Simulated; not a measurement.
# W4Sb4Se4, a composed functional: a self-consistent calculation at fixed positions

Program: an electronic-structure code (development build), plane waves with its own PAW datasets. The cell is a known structure type with other elements put in, at an estimated volume. It was generated, and needn't be a real material.

## Input

Lengths are in Å, energies in eV and positions fractional. Keys for the starting density, mixing and convergence are left out.

```yaml
crystal:
  lattice:
    - [6.3152952, 0.0, 0.0]
    - [0.0, 6.3152952, 0.0]
    - [0.0, 0.0, 6.3152952]
  atoms:
    - { symbol: W, position: [0.99618, 0.99618, 0.99618] }
    - { symbol: W, position: [0.50382, 0.00382, 0.49618] }
    - { symbol: W, position: [0.49618, 0.50382, 0.00382] }
    - { symbol: W, position: [0.00382, 0.49618, 0.50382] }
    - { symbol: Sb, position: [0.62342, 0.62342, 0.62342] }
    - { symbol: Sb, position: [0.87658, 0.37658, 0.12342] }
    - { symbol: Sb, position: [0.12342, 0.87658, 0.37658] }
    - { symbol: Sb, position: [0.37658, 0.12342, 0.87658] }
    - { symbol: Se, position: [0.38203, 0.38203, 0.38203] }
    - { symbol: Se, position: [0.11797, 0.61797, 0.88203] }
    - { symbol: Se, position: [0.88203, 0.11797, 0.61797] }
    - { symbol: Se, position: [0.61797, 0.88203, 0.11797] }
kpoints:
  mp_grid: { grid: [3, 3, 3], shift: [0.0, 0.0, 0.0] }
magnetization:
  spin_polarized: false
scf:
  occupations: { method: fermi_dirac }
  lower_state_search: "off"
hamiltonian:
  pseudopotentials: { kind: paw }
  xc: { exchange: slater, correlation: lyp }
basis:
  ecutwfc: 420
```

## Result

- Free energy: -86593.7141 eV per cell, -7216.1428 eV per atom (its zero depends on the PAW datasets)
- Energy extrapolated to zero smearing: -86593.4372 eV per cell
- Valence electrons: 180
- k-points at the start of the run: 4
- Spin: not polarised

Electrons near each atom are the smooth valence density's integral over a sphere (radii in Å: W 1.40, Sb 1.40, Se 1.40). The spheres may overlap, only waves up to 11 Å⁻¹ are summed, and the values aren't ionic charges.

| Atom | Electrons |
|---|---|
| W 1 | 12.51 |
| W 2 | 12.51 |
| W 3 | 12.51 |
| W 4 | 12.51 |
| Sb 5 | 13.38 |
| Sb 6 | 13.38 |
| Sb 7 | 13.38 |
| Sb 8 | 13.38 |
| Se 9 | 15.18 |
| Se 10 | 15.18 |
| Se 11 | 15.18 |
| Se 12 | 15.18 |

Long-wave Fourier components of the smooth valence density, as its integral over the cell times exp(-iG·r), in electrons:

| h k l | d, Å | Re | Im |
|---|---|---|---|
| 0 1 1 | 4.466 | 0.00 | 4.15 |
| 0 1 -1 | 4.466 | 0.00 | 4.15 |
| 1 0 1 | 4.466 | 0.00 | 4.15 |
| 1 0 -1 | 4.466 | 0.00 | -4.15 |
| 1 1 0 | 4.466 | 0.00 | 4.15 |
| 1 -1 0 | 4.466 | 0.00 | 4.15 |
| 1 1 1 | 3.646 | 1.19 | 0.92 |
| 1 1 -1 | 3.646 | 1.19 | -0.92 |
| 1 -1 1 | 3.646 | 1.19 | -0.92 |
| 1 -1 -1 | 3.646 | 1.19 | 0.92 |
| 0 0 2 | 3.158 | 35.6 | 0.00 |
| 0 2 0 | 3.158 | 35.6 | 0.00 |
| 2 0 0 | 3.158 | 35.6 | 0.00 |
| 0 1 2 | 2.824 | 0.00 | -5.45 |

This state isn't known to be the ground state.
